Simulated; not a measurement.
# Pt6In2, PBE with spin-orbit coupling: a self-consistent calculation at fixed positions

Program: an electronic-structure code (development build), plane waves with its own PAW datasets. The cell is a known structure type with other elements put in, then strained and with its atoms displaced. It was generated, and needn't be a real material.

## Input

Lengths are in Å, energies in eV and positions fractional. Keys for the starting density, mixing and convergence are left out.

```yaml
crystal:
  lattice:
    - [5.647699, -0.030989, 0.024976]
    - [-0.024822, 4.480079, -0.006679]
    - [0.021696, -0.007243, 4.937901]
  atoms:
    - { symbol: Pt, position: [0.95495, 0.298292, 0.668016] }
    - { symbol: Pt, position: [0.543932, 0.220238, 0.677363] }
    - { symbol: Pt, position: [0.49597, 0.789778, 0.373147] }
    - { symbol: Pt, position: [0.055817, 0.790443, 0.389441] }
    - { symbol: Pt, position: [0.249633, 0.751339, 0.825094] }
    - { symbol: Pt, position: [0.75562, 0.220445, 0.172756] }
    - { symbol: In, position: [0.22146, 0.211486, 0.167686] }
    - { symbol: In, position: [0.711913, 0.767199, 0.84432] }
kpoints:
  mp_grid: { grid: [3, 4, 4], shift: [0.0, 0.0, 0.0] }
magnetization:
  noncollinear: true
  spin_orbit: true
scf:
  occupations: { method: gaussian, width: 0.0669 }
hamiltonian:
  pseudopotentials: { kind: paw_fr }
  xc: pbe
basis:
  ecutwfc: 420
```

## Result

- Free energy: -86542.3037 eV per cell, -10817.7880 eV per atom (its zero depends on the PAW datasets)
- Energy extrapolated to zero smearing: -86542.2958 eV per cell
- Valence electrons: 134
- k-points at the start of the run: 26
- Spin: spinor wavefunctions, with every site's spin moment under 0.01 μB

Electrons near each atom are the smooth valence density's integral over a sphere (radii in Å: Pt 1.40, In 1.40). The spheres may overlap, only waves up to 11 Å⁻¹ are summed, and the values aren't ionic charges.

| Atom | Electrons |
|---|---|
| Pt 1 | 17.35 |
| Pt 2 | 17.50 |
| Pt 3 | 17.35 |
| Pt 4 | 17.40 |
| Pt 5 | 17.25 |
| Pt 6 | 17.20 |
| In 7 | 11.88 |
| In 8 | 12.02 |

Long-wave Fourier components of the smooth valence density, as its integral over the cell times exp(-iG·r), in electrons:

| h k l | d, Å | Re | Im |
|---|---|---|---|
| 1 0 0 | 5.647 | -1.02 | 2.68 |
| 0 0 1 | 4.938 | -11.0 | 5.76 |
| 0 1 0 | 4.480 | 11.7 | 0.48 |
| 1 0 1 | 3.733 | -2.41 | -1.47 |
| 1 0 -1 | 3.701 | 0.23 | 3.39 |
| 1 -1 0 | 3.529 | -24.8 | 3.80 |
| 1 1 0 | 3.491 | 13.3 | -4.79 |
| 0 1 -1 | 3.323 | -2.32 | 2.37 |
| 0 1 1 | 3.313 | 0.28 | -13.5 |
| 1 -1 1 | 2.881 | 6.56 | -4.48 |
| 1 -1 -1 | 2.860 | 4.53 | 10.4 |
| 1 1 1 | 2.855 | -3.36 | -1.74 |
| 1 1 -1 | 2.846 | 1.42 | 1.35 |
| 2 0 0 | 2.824 | 1.88 | -11.1 |

This state isn't known to be the ground state.
